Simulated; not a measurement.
# CoF3K, PBE +U with spin-orbit coupling: a self-consistent calculation at fixed positions

Program: an electronic-structure code (development build), plane waves with its own PAW datasets. The cell is a known structure type with other elements put in, at an estimated volume. It was generated, and needn't be a real material.

## Input

Lengths are in Å, energies in eV and positions fractional. Keys for the starting density, mixing and convergence are left out.

```yaml
crystal:
  lattice:
    - [4.22643931, 0.0, 0.0]
    - [0.0, 4.22643931, 0.0]
    - [0.0, 0.0, 4.22643931]
  atoms:
    - { symbol: Co, position: [0.0, 0.0, 0.0] }
    - { symbol: F, position: [0.5, 0.0, 0.0] }
    - { symbol: F, position: [0.0, 0.5, 0.0] }
    - { symbol: F, position: [0.0, 0.0, 0.5] }
    - { symbol: K, position: [0.5, 0.5, 0.5] }
kpoints:
  mp_grid: { grid: [4, 4, 4], shift: [0.0, 0.0, 0.0] }
magnetization:
  noncollinear: true
  spin_orbit: true
scf:
  occupations: { method: fermi_dirac }
hamiltonian:
  pseudopotentials: { kind: paw_fr }
  xc: pbe
  hubbard:
    projectors: all-electron-ortho-atomic
    sites: [{ species: Co, l: d, u_eff: 6.05 }]
basis:
  ecutwfc: 420
```

## Result

- Free energy: -9088.3976 eV per cell, -1817.6795 eV per atom (its zero depends on the PAW datasets)
- Energy extrapolated to zero smearing: -9088.3682 eV per cell
- Valence electrons: 47
- k-points at the start of the run: 36 (the crystal's symmetry wasn't imposed)
- Spin: spinor wavefunctions, with every site's spin moment under 0.01 μB

Electrons near each atom are the smooth valence density's integral over a sphere (radii in Å: Co 1.39, F 0.96, K 1.40). The spheres may overlap, only waves up to 11 Å⁻¹ are summed, and the values aren't ionic charges.

| Atom | Electrons |
|---|---|
| Co 1 | 16.19 |
| F 2 | 6.67 |
| F 3 | 6.67 |
| F 4 | 6.67 |
| K 5 | 7.82 |

Eigenvalues of the Hubbard occupation matrices (spin and orbital together):

- Co 1 3d: 0.09 0.09 0.61 0.61 1.00 1.00 1.00 1.00 1.00 1.00

Long-wave Fourier components of the smooth valence density, as its integral over the cell times exp(-iG·r), in electrons:

| h k l | d, Å | Re | Im |
|---|---|---|---|
| 0 0 1 | 4.226 | 14.0 | 0.00 |
| 0 1 0 | 4.226 | 14.0 | 0.00 |
| 1 0 0 | 4.226 | 14.0 | 0.00 |
| 0 1 1 | 2.989 | 11.9 | 0.00 |
| 0 1 -1 | 2.989 | 11.9 | 0.00 |
| 1 0 1 | 2.989 | 11.9 | 0.00 |
| 1 0 -1 | 2.989 | 11.9 | 0.00 |
| 1 1 0 | 2.989 | 11.9 | 0.00 |
| 1 -1 0 | 2.989 | 11.9 | 0.00 |
| 1 1 1 | 2.440 | -7.30 | 0.00 |
| 1 1 -1 | 2.440 | -7.30 | 0.00 |
| 1 -1 1 | 2.440 | -7.30 | 0.00 |
| 1 -1 -1 | 2.440 | -7.31 | 0.00 |
| 0 0 2 | 2.113 | 25.9 | 0.00 |

A later search on this cell and these settings reached a state 560 meV per atom lower, so the state above isn't the ground state.
